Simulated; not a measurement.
# Cs2Hg2F6, RPBE: a self-consistent calculation at fixed positions

Program: an electronic-structure code (development build), plane waves with its own PAW datasets. The cell is strained, with displaced atoms. It was generated, and needn't be a real material.

## Input

Lengths are in Å, energies in eV and positions fractional. Keys for the starting density, mixing and convergence are left out.

```yaml
crystal:
  lattice:
    - [9.243854, -0.00485, 0.023649]
    - [-0.002425, 4.576316, 0.001896]
    - [0.011824, 0.001896, 4.555278]
  atoms:
    - { symbol: Cs, position: [0.993809, 0.00026, 0.965464] }
    - { symbol: Cs, position: [0.49815, 0.014962, 0.973597] }
    - { symbol: Hg, position: [0.245446, 0.478607, 0.492135] }
    - { symbol: Hg, position: [0.744176, 0.51753, 0.492416] }
    - { symbol: F, position: [0.004571, 0.515137, 0.486965] }
    - { symbol: F, position: [0.508293, 0.507431, 0.499407] }
    - { symbol: F, position: [0.253433, 0.030543, 0.518216] }
    - { symbol: F, position: [0.749411, 0.99578, 0.504099] }
    - { symbol: F, position: [0.239496, 0.504416, 0.997076] }
    - { symbol: F, position: [0.752062, 0.512689, 0.98758] }
kpoints:
  mp_grid: { grid: [2, 4, 4], shift: [0.0, 0.5, 0.5] }
magnetization:
  spin_polarized: false
scf:
  occupations: { method: fermi_dirac }
  lower_state_search: "off"
hamiltonian:
  pseudopotentials: { kind: paw }
  xc: rpbe
basis:
  ecutwfc: 420
```

## Result

- Free energy: -43881.9122 eV per cell, -4388.1912 eV per atom (its zero depends on the PAW datasets)
- Energy extrapolated to zero smearing: -43881.9120 eV per cell
- Valence electrons: 100
- k-points at the start of the run: 16
- Spin: not polarised

Electrons near each atom are the smooth valence density's integral over a sphere (radii in Å: Cs 1.40, Hg 1.40, F 0.96). The spheres may overlap, only waves up to 11 Å⁻¹ are summed, and the values aren't ionic charges.

| Atom | Electrons |
|---|---|
| Cs 1 | 6.72 |
| Cs 2 | 6.72 |
| Hg 3 | 18.49 |
| Hg 4 | 18.45 |
| F 5 | 6.68 |
| F 6 | 6.68 |
| F 7 | 6.71 |
| F 8 | 6.68 |
| F 9 | 6.68 |
| F 10 | 6.68 |

Long-wave Fourier components of the smooth valence density, as the integral over the cell of the density times exp(-iG·r), in electrons:

| h k l | d, Å | Re | Im |
|---|---|---|---|
| 1 0 0 | 9.244 | 0.24 | 0.40 |
| 2 0 0 | 4.622 | -33.8 | -3.01 |
| 0 1 0 | 4.576 | -33.7 | -0.35 |
| 0 0 1 | 4.555 | -33.9 | 1.47 |
| 1 -1 0 | 4.103 | 4.87 | -0.60 |
| 1 1 0 | 4.099 | -5.86 | 0.75 |
| 1 0 1 | 4.094 | 0.86 | -0.32 |
| 1 0 -1 | 4.078 | 0.63 | 0.17 |
| 2 -1 0 | 3.254 | 21.7 | 2.67 |
| 2 0 1 | 3.253 | 21.6 | 2.93 |
| 2 1 0 | 3.250 | 21.9 | 4.91 |
| 2 0 -1 | 3.236 | 21.9 | 1.41 |
| 0 1 1 | 3.230 | 21.8 | 4.04 |
| 0 1 -1 | 3.227 | 21.4 | -2.59 |

This state isn't known to be the ground state.
